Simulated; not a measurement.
# FeSnAg2S4, HSE06: a self-consistent calculation at fixed positions

Program: an electronic-structure code (development build), plane waves with its own PAW datasets. The cell matches entry 1008963 of the Crystallography Open Database, at 1.017 times its volume per atom.

## Input

Lengths are in Å, energies in eV and positions fractional. Keys for the starting density, mixing and convergence are left out.

```yaml
crystal:
  lattice:
    - [0.0, 5.773145, 0.0]
    - [5.773145, 0.0, 0.0]
    - [2.886572, 2.886572, -5.511643]
  atoms:
    - { symbol: Fe, position: [0.0, 0.0, 0.0] }
    - { symbol: Sn, position: [0.5, 0.5, 0.0] }
    - { symbol: Ag, position: [0.25, 0.75, 0.5] }
    - { symbol: Ag, position: [0.75, 0.25, 0.5] }
    - { symbol: S, position: [0.377, 0.377, 0.736] }
    - { symbol: S, position: [0.623, 0.113, 0.264] }
    - { symbol: S, position: [0.887, 0.887, 0.736] }
    - { symbol: S, position: [0.113, 0.623, 0.264] }
kpoints:
  mp_grid: { grid: [2, 2, 2], shift: [0, 0, 0] }
magnetization:
  spin_polarized: false
scf:
  occupations: { method: methfessel_paxton, width: 0.0332 }
hamiltonian:
  pseudopotentials: { kind: paw }
  xc: hse06
basis:
  ecutwfc: 420
```

## Result

The hybrid ran on the mesh above. Its free energy and density were then corrected to a 4×4×3 mesh, by adding the change that a PBE run showed between the two meshes.

- Free energy: -29303.7472 eV per cell, -3662.9684 eV per atom (its zero depends on the PAW datasets)
- Valence electrons: 92
- k-points at the start of the run: 4
- Spin: not polarised

Electrons near each atom are the smooth valence density's integral over a sphere (radii in Å: Fe 1.40, Sn 1.40, Ag 1.40, S 1.32). The spheres may overlap, only waves up to 11 Å⁻¹ are summed, and the values aren't ionic charges.

| Atom | Electrons |
|---|---|
| Fe 1 | 15.19 |
| Sn 2 | 12.13 |
| Ag 3 | 18.28 |
| Ag 4 | 18.28 |
| S 5 | 5.38 |
| S 6 | 5.38 |
| S 7 | 5.38 |
| S 8 | 5.38 |

Long-wave Fourier components of the smooth valence density, as its integral over the cell times exp(-iG·r), in electrons:

| h k l | d, Å | Re | Im |
|---|---|---|---|
| 0 0 1 | 5.512 | -9.22 | 0.00 |
| 0 1 0 | 5.114 | 3.26 | 0.00 |
| 0 1 1 | 5.114 | 3.26 | 0.00 |
| 1 0 0 | 5.114 | 3.26 | 0.00 |
| 1 0 1 | 5.114 | 3.26 | 0.00 |
| 1 -1 0 | 4.082 | -7.19 | 0.00 |
| 1 1 1 | 4.082 | -7.19 | 0.00 |
| 1 -1 1 | 3.280 | 47.4 | 12.0 |
| 1 1 0 | 3.280 | 47.4 | 12.0 |
| 1 1 2 | 3.280 | 47.4 | -12.0 |
| 1 -1 -1 | 3.280 | 47.4 | -12.0 |
| 0 1 2 | 3.100 | 3.06 | 0.00 |
| 0 1 -1 | 3.100 | 3.06 | 0.00 |
| 1 0 2 | 3.100 | 3.06 | 0.00 |

This state isn't known to be the ground state.
